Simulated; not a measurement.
# CsHgBr3, r2SCAN: a self-consistent calculation at fixed positions

Program: an electronic-structure code (development build), plane waves with its own PAW datasets. The cell is strained, with displaced atoms. It was generated, and needn't be a real material.

## Input

Lengths are in Å, energies in eV and positions fractional. Keys for the starting density, mixing and convergence are left out.

```yaml
crystal:
  lattice:
    - [5.891943, -0.000746, -0.022498]
    - [-0.000746, 5.898283, -0.005493]
    - [-0.022498, -0.005493, 5.900367]
  atoms:
    - { symbol: Cs, position: [0.972075, 0.001319, 0.004974] }
    - { symbol: Hg, position: [0.495548, 0.497373, 0.519768] }
    - { symbol: Br, position: [0.009114, 0.482081, 0.479277] }
    - { symbol: Br, position: [0.507578, 0.00845, 0.487489] }
    - { symbol: Br, position: [0.486387, 0.506096, 0.987138] }
kpoints:
  mp_grid: { grid: [3, 3, 3], shift: [0.5, 0.5, 0.5] }
magnetization:
  spin_polarized: false
scf:
  occupations: { method: gaussian, width: 0.02 }
  lower_state_search: "off"
hamiltonian:
  pseudopotentials: { kind: paw }
  xc: r2scan
basis:
  ecutwfc: 500
```

## Result

- Free energy: -27897.8427 eV per cell, -5579.5685 eV per atom (its zero depends on the PAW datasets)
- Energy extrapolated to zero smearing: -27897.8427 eV per cell
- Valence electrons: 50
- k-points at the start of the run: 14
- Spin: not polarised

Electrons near each atom are the smooth valence density's integral over a sphere (radii in Å: Cs 1.40, Hg 1.40, Br 1.40). The spheres may overlap, only waves up to 11 Å⁻¹ are summed, and the values aren't ionic charges.

| Atom | Electrons |
|---|---|
| Cs 1 | 6.66 |
| Hg 2 | 18.30 |
| Br 3 | 6.02 |
| Br 4 | 6.02 |
| Br 5 | 6.03 |

Long-wave Fourier components of the smooth valence density, as its integral over the cell times exp(-iG·r), in electrons:

| h k l | d, Å | Re | Im |
|---|---|---|---|
| 0 0 1 | 5.900 | -16.4 | 1.23 |
| 0 1 0 | 5.898 | -16.5 | -1.07 |
| 1 0 0 | 5.892 | -16.6 | 0.10 |
| 1 0 -1 | 4.185 | 15.4 | 3.61 |
| 0 1 -1 | 4.175 | 15.5 | 3.33 |
| 1 -1 0 | 4.169 | 15.5 | 2.36 |
| 1 1 0 | 4.168 | 15.5 | 1.91 |
| 0 1 1 | 4.168 | 15.4 | -1.09 |
| 1 0 1 | 4.153 | 15.5 | -1.72 |
| 1 1 -1 | 3.415 | 0.75 | -2.61 |
| 1 -1 -1 | 3.411 | 0.56 | -2.23 |
| 1 -1 1 | 3.398 | 0.59 | 2.99 |
| 1 1 1 | 3.393 | 0.54 | 2.62 |
| 0 0 2 | 2.950 | 22.9 | -1.63 |

This state isn't known to be the ground state.
